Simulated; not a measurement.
# Sr2ZnNI, LDA: a self-consistent calculation at fixed positions

Program: an electronic-structure code (development build), plane waves with its own PAW datasets. The cell is a crystal's, with a point defect. It was generated, and needn't be a real material.

## Input

Lengths are in Å, energies in eV and positions fractional. Keys for the starting density, mixing and convergence are left out.

```yaml
crystal:
  lattice:
    - [0.020702, 4.208104, 0.011588]
    - [4.206872, 0.020702, -0.003396]
    - [2.119482, 2.09497, -7.11746]
  atoms:
    - { symbol: Sr, position: [0.36552, 0.33007, 0.324542] }
    - { symbol: Sr, position: [0.646041, 0.69699, 0.682964] }
    - { symbol: Zn, position: [0.001151, 0.999235, 0.998498] }
    - { symbol: "N", position: [0.162574, 0.127058, 0.700872] }
    - { symbol: I, position: [0.81794, 0.877053, 0.279926] }
kpoints:
  mp_grid: { grid: [5, 5, 3], shift: [0.0, 0.0, 0.5] }
magnetization:
  spin_polarized: false
scf:
  occupations: { method: fermi_dirac, width: 0.0864 }
  lower_state_search: "off"
hamiltonian:
  pseudopotentials: { kind: paw }
  xc: lda
basis:
  ecutwfc: 420
```

## Result

- Free energy: -17862.8383 eV per cell, -3572.5677 eV per atom (its zero depends on the PAW datasets)
- Energy extrapolated to zero smearing: -17862.8157 eV per cell
- Valence electrons: 54
- k-points at the start of the run: 38
- Spin: not polarised

Electrons near each atom are the smooth valence density's integral over a sphere (radii in Å: Sr 1.40, Zn 1.40, N 1.02, I 1.40). The spheres may overlap, only waves up to 11 Å⁻¹ are summed, and the values aren't ionic charges.

| Atom | Electrons |
|---|---|
| Sr 1 | 8.30 |
| Sr 2 | 8.07 |
| Zn 3 | 11.86 |
| N 4 | 4.49 |
| I 5 | 15.70 |

Long-wave Fourier components of the smooth valence density, as its integral over the cell times exp(-iG·r), in electrons:

| h k l | d, Å | Re | Im |
|---|---|---|---|
| 0 0 1 | 7.122 | -0.43 | -10.0 |
| 1 0 0 | 4.042 | 9.03 | 7.91 |
| 0 1 1 | 4.036 | 10.4 | -5.60 |
| 0 1 0 | 4.033 | 16.4 | 6.08 |
| 1 0 1 | 4.029 | 17.3 | -3.60 |
| 0 0 2 | 3.561 | -11.7 | 2.39 |
| 1 0 -1 | 3.158 | 4.38 | 1.37 |
| 0 1 2 | 3.151 | 4.72 | -4.50 |
| 0 1 -1 | 3.146 | 6.52 | 3.85 |
| 1 0 2 | 3.140 | 7.48 | -6.69 |
| 1 1 1 | 2.990 | 30.8 | 0.51 |
| 1 -1 0 | 2.961 | 29.6 | 3.20 |
| 1 1 0 | 2.759 | 0.31 | 6.28 |
| 1 1 2 | 2.754 | 3.13 | -5.81 |

This state isn't known to be the ground state.
